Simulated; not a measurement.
# Rb2Cl6Mn, PBE +U: a self-consistent calculation at fixed positions

Program: an electronic-structure code (development build), plane waves with its own PAW datasets. The cell is strained, with displaced atoms. It was generated, and needn't be a real material.

## Input

Lengths are in Å, energies in eV and positions fractional. Keys for the starting density, mixing and convergence are left out.

```yaml
crystal:
  lattice:
    - [0.034738, 4.901466, 4.889899]
    - [4.822891, 0.081364, 4.843273]
    - [4.892783, 4.924732, 0.011472]
  atoms:
    - { symbol: Rb, position: [0.20637, 0.236007, 0.282437] }
    - { symbol: Rb, position: [0.71651, 0.728705, 0.767748] }
    - { symbol: Cl, position: [0.780338, 0.196748, 0.232229] }
    - { symbol: Cl, position: [0.221594, 0.788771, 0.27534] }
    - { symbol: Cl, position: [0.239296, 0.730162, 0.789447] }
    - { symbol: Cl, position: [0.751211, 0.232651, 0.763171] }
    - { symbol: Cl, position: [0.244839, 0.23686, 0.709365] }
    - { symbol: Cl, position: [0.743682, 0.807828, 0.185009] }
    - { symbol: Mn, position: [0.994453, 0.010872, 0.987456] }
kpoints:
  mp_grid: { grid: [3, 3, 3], shift: [0.0, 0.5, 0.5] }
magnetization:
  spin_polarized: true
scf:
  occupations: { method: fermi_dirac, width: 0.0255 }
hamiltonian:
  pseudopotentials: { kind: paw }
  xc: pbe
  hubbard:
    projectors: all-electron-ortho-atomic
    sites: [{ species: Mn, l: d, u: 4.67, j: 0.52 }]
    double_counting: amf
basis:
  ecutwfc: 420
```

## Result

- Free energy: -16924.0351 eV per cell, -1880.4483 eV per atom (its zero depends on the PAW datasets)
- Energy extrapolated to zero smearing: -16924.0351 eV per cell
- Valence electrons: 75
- k-points at the start of the run: 14
- Spin: collinear
- Total spin moment of the cell: about 1.0 μB

Electrons near each atom are the smooth valence density's integral over a sphere (radii in Å: Rb 1.40, Cl 1.28, Mn 1.40). The spheres may overlap, only waves up to 11 Å⁻¹ are summed, and the values aren't ionic charges. The spin moments are the program's own, from other spheres that don't overlap.

| Atom | Electrons | Spin moment, μB |
|---|---|---|
| Rb 1 | 7.48 | 0.00 |
| Rb 2 | 7.46 | 0.00 |
| Cl 3 | 6.32 | 0.04 |
| Cl 4 | 6.17 | 0.07 |
| Cl 5 | 6.22 | 0.03 |
| Cl 6 | 6.22 | 0.06 |
| Cl 7 | 6.21 | 0.04 |
| Cl 8 | 6.25 | 0.05 |
| Mn 9 | 14.73 | 0.52 |

Eigenvalues of the Hubbard occupation matrices (spin up; spin down):

- Mn 9 3d: 0.10 0.38 0.46 1.00 1.00; 0.10 0.11 0.55 0.60 1.00

Long-wave Fourier components of the smooth valence density, as the integral over the cell of the density times exp(-iG·r), in electrons:

| h k l | d, Å | Re | Im |
|---|---|---|---|
| 1 1 1 | 5.658 | 15.6 | 1.40 |
| 0 0 1 | 5.641 | 14.9 | 1.35 |
| 1 0 0 | 5.604 | 16.0 | 0.45 |
| 0 1 0 | 5.533 | 18.4 | -1.08 |
| 1 0 1 | 4.871 | 9.66 | 3.23 |
| 1 1 0 | 4.861 | 11.5 | -1.76 |
| 0 1 1 | 4.840 | 10.4 | -0.89 |
| 1 1 2 | 3.471 | 11.7 | 7.76 |
| 2 1 1 | 3.462 | 11.7 | 3.38 |
| 1 0 -1 | 3.442 | 12.0 | 7.38 |
| 0 1 -1 | 3.420 | 12.8 | 6.52 |
| 1 2 1 | 3.417 | 12.6 | -1.93 |
| 1 -1 0 | 3.397 | 12.7 | 4.89 |
| 2 1 2 | 2.961 | 11.8 | 1.69 |

This state isn't known to be the ground state.
